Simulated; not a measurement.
# CuC2N2S2Cr, r2SCAN0: a self-consistent calculation at fixed positions

Program: an electronic-structure code (development build), plane waves with its own PAW datasets. The cell is a crystal's, with a point defect. It was generated, and needn't be a real material.

## Input

Lengths are in Å, energies in eV and positions fractional. Keys for the starting density, mixing and convergence are left out.

```yaml
crystal:
  lattice:
    - [4.221905, -0.024822, 0.04835]
    - [1.757372, 5.480796, 0.011627]
    - [0.628352, 1.156398, 6.487817]
  atoms:
    - { symbol: Cu, position: [0.00753, 0.997694, 0.985403] }
    - { symbol: C, position: [0.243748, 0.513613, 0.789102] }
    - { symbol: C, position: [0.784656, 0.495631, 0.197094] }
    - { symbol: "N", position: [0.851426, 0.284801, 0.149113] }
    - { symbol: "N", position: [0.14089, 0.713077, 0.842253] }
    - { symbol: S, position: [0.334644, 0.210485, 0.700616] }
    - { symbol: S, position: [0.665102, 0.791222, 0.284299] }
    - { symbol: Cr, position: [0.849561, 0.067216, 0.532623] }
kpoints:
  mp_grid: { grid: [3, 2, 2], shift: [0, 0, 0] }
magnetization:
  spin_polarized: false
scf:
  occupations: { method: fermi_dirac }
hamiltonian:
  pseudopotentials: { kind: paw }
  xc: r2scan0
basis:
  ecutwfc: 500
```

## Result

The hybrid ran on the mesh above. Its free energy and density were then corrected to a 5×4×3 mesh, by adding the change that an r2SCAN run showed between the two meshes.

- Free energy: -13085.4390 eV per cell, -1635.6799 eV per atom (its zero depends on the PAW datasets)
- Valence electrons: 63
- k-points at the start of the run: 8
- Spin: not polarised

Electrons near each atom are the smooth valence density's integral over a sphere (radii in Å: Cu 1.40, C 1.06, N 1.02, S 1.32, Cr 1.40). The spheres may overlap, only waves up to 11 Å⁻¹ are summed, and the values aren't ionic charges.

| Atom | Electrons |
|---|---|
| Cu 1 | 18.53 |
| C 2 | 4.42 |
| C 3 | 4.27 |
| N 4 | 5.13 |
| N 5 | 5.26 |
| S 6 | 5.43 |
| S 7 | 5.36 |
| Cr 8 | 12.84 |

Long-wave Fourier components of the smooth valence density, as its integral over the cell times exp(-iG·r), in electrons:

| h k l | d, Å | Re | Im |
|---|---|---|---|
| 0 0 1 | 6.482 | 10.1 | 4.28 |
| 0 1 0 | 5.407 | 22.1 | -4.51 |
| 0 1 1 | 4.563 | 4.90 | 8.52 |
| 1 0 0 | 4.023 | 24.3 | 8.10 |
| 0 1 -1 | 3.835 | 2.51 | 1.39 |
| 1 1 0 | 3.788 | 22.9 | 5.10 |
| 1 1 1 | 3.541 | -1.24 | -2.05 |
| 1 0 1 | 3.496 | 26.5 | -5.78 |
| 1 0 -1 | 3.345 | 0.46 | -10.5 |
| 0 0 2 | 3.241 | 12.5 | -2.17 |
| 1 1 -1 | 3.054 | 21.0 | -9.01 |
| 0 1 2 | 3.022 | 14.8 | -4.69 |
| 1 -1 0 | 2.860 | 12.8 | 8.07 |
| 0 2 0 | 2.703 | 14.1 | -6.53 |

This state isn't known to be the ground state.
